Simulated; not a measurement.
# S8Cr5As, r2SCAN: a self-consistent calculation at fixed positions

Program: an electronic-structure code (development build), plane waves with its own PAW datasets. The cell is a known structure type with other elements put in, at an estimated volume. It was generated, and needn't be a real material.

## Input

Lengths are in Å, energies in eV and positions fractional. Keys for the starting density, mixing and convergence are left out.

```yaml
crystal:
  lattice:
    - [0.0, 3.382057, 0.0]
    - [8.73134, -1.691029, 0.0]
    - [2.183404, 0.0, -8.148561]
  atoms:
    - { symbol: S, position: [0.0849, 0.1698, 0.1769] }
    - { symbol: S, position: [0.9151, 0.8302, 0.8231] }
    - { symbol: S, position: [0.239, 0.478, 0.843] }
    - { symbol: S, position: [0.761, 0.522, 0.157] }
    - { symbol: Cr, position: [0.0, 0.0, 0.0] }
    - { symbol: Cr, position: [0.3428, 0.6856, 0.9783] }
    - { symbol: Cr, position: [0.6572, 0.3144, 0.0217] }
    - { symbol: Cr, position: [0.2945, 0.589, 0.3372] }
    - { symbol: Cr, position: [0.7055, 0.411, 0.6628] }
    - { symbol: S, position: [0.5754, 0.1508, 0.8437] }
    - { symbol: S, position: [0.4246, 0.8492, 0.1563] }
    - { symbol: S, position: [0.1685, 0.337, 0.51] }
    - { symbol: S, position: [0.8315, 0.663, 0.49] }
    - { symbol: As, position: [0.5, 0.0, 0.5] }
kpoints:
  mp_grid: { grid: [5, 2, 3], shift: [0.0, 0.0, 0.0] }
magnetization:
  spin_polarized: false
scf:
  occupations: { method: gaussian, width: 0.0715 }
  lower_state_search: "off"
hamiltonian:
  pseudopotentials: { kind: paw }
  xc: r2scan
basis:
  ecutwfc: 500
```

## Result

- Free energy: -29027.5527 eV per cell, -2073.3966 eV per atom (its zero depends on the PAW datasets)
- Energy extrapolated to zero smearing: -29027.5270 eV per cell
- Valence electrons: 133
- k-points at the start of the run: 16
- Spin: not polarised

Electrons near each atom are the smooth valence density's integral over a sphere (radii in Å: S 1.32, Cr 1.40, As 1.40). The spheres may overlap, only waves up to 11 Å⁻¹ are summed, and the values aren't ionic charges.

| Atom | Electrons |
|---|---|
| S 1 | 5.41 |
| S 2 | 5.41 |
| S 3 | 5.51 |
| S 4 | 5.51 |
| Cr 5 | 13.72 |
| Cr 6 | 13.65 |
| Cr 7 | 13.65 |
| Cr 8 | 13.65 |
| Cr 9 | 13.65 |
| S 10 | 5.53 |
| S 11 | 5.53 |
| S 12 | 5.42 |
| S 13 | 5.42 |
| As 14 | 13.40 |

Long-wave Fourier components of the smooth valence density, as its integral over the cell times exp(-iG·r), in electrons:

| h k l | d, Å | Re | Im |
|---|---|---|---|
| 0 1 0 | 8.434 | -10.2 | 0.00 |
| 0 0 1 | 8.149 | 17.2 | 0.00 |
| 0 1 1 | 6.806 | 14.6 | 0.00 |
| 0 1 -1 | 5.223 | -3.25 | 0.00 |
| 0 2 1 | 4.217 | -33.4 | 0.00 |
| 0 2 0 | 4.217 | 14.5 | 0.00 |
| 0 1 2 | 4.109 | 2.62 | 0.00 |
| 0 0 2 | 4.074 | 30.8 | 0.00 |
| 0 2 2 | 3.403 | 21.3 | 0.00 |
| 0 2 -1 | 3.403 | -0.46 | 0.00 |
| 0 1 -2 | 3.345 | 30.7 | 0.00 |
| 1 0 0 | 3.316 | -13.8 | 0.00 |
| 1 -1 0 | 3.316 | -13.8 | 0.00 |
| 1 0 1 | 3.127 | -4.36 | 0.00 |

This state isn't known to be the ground state.
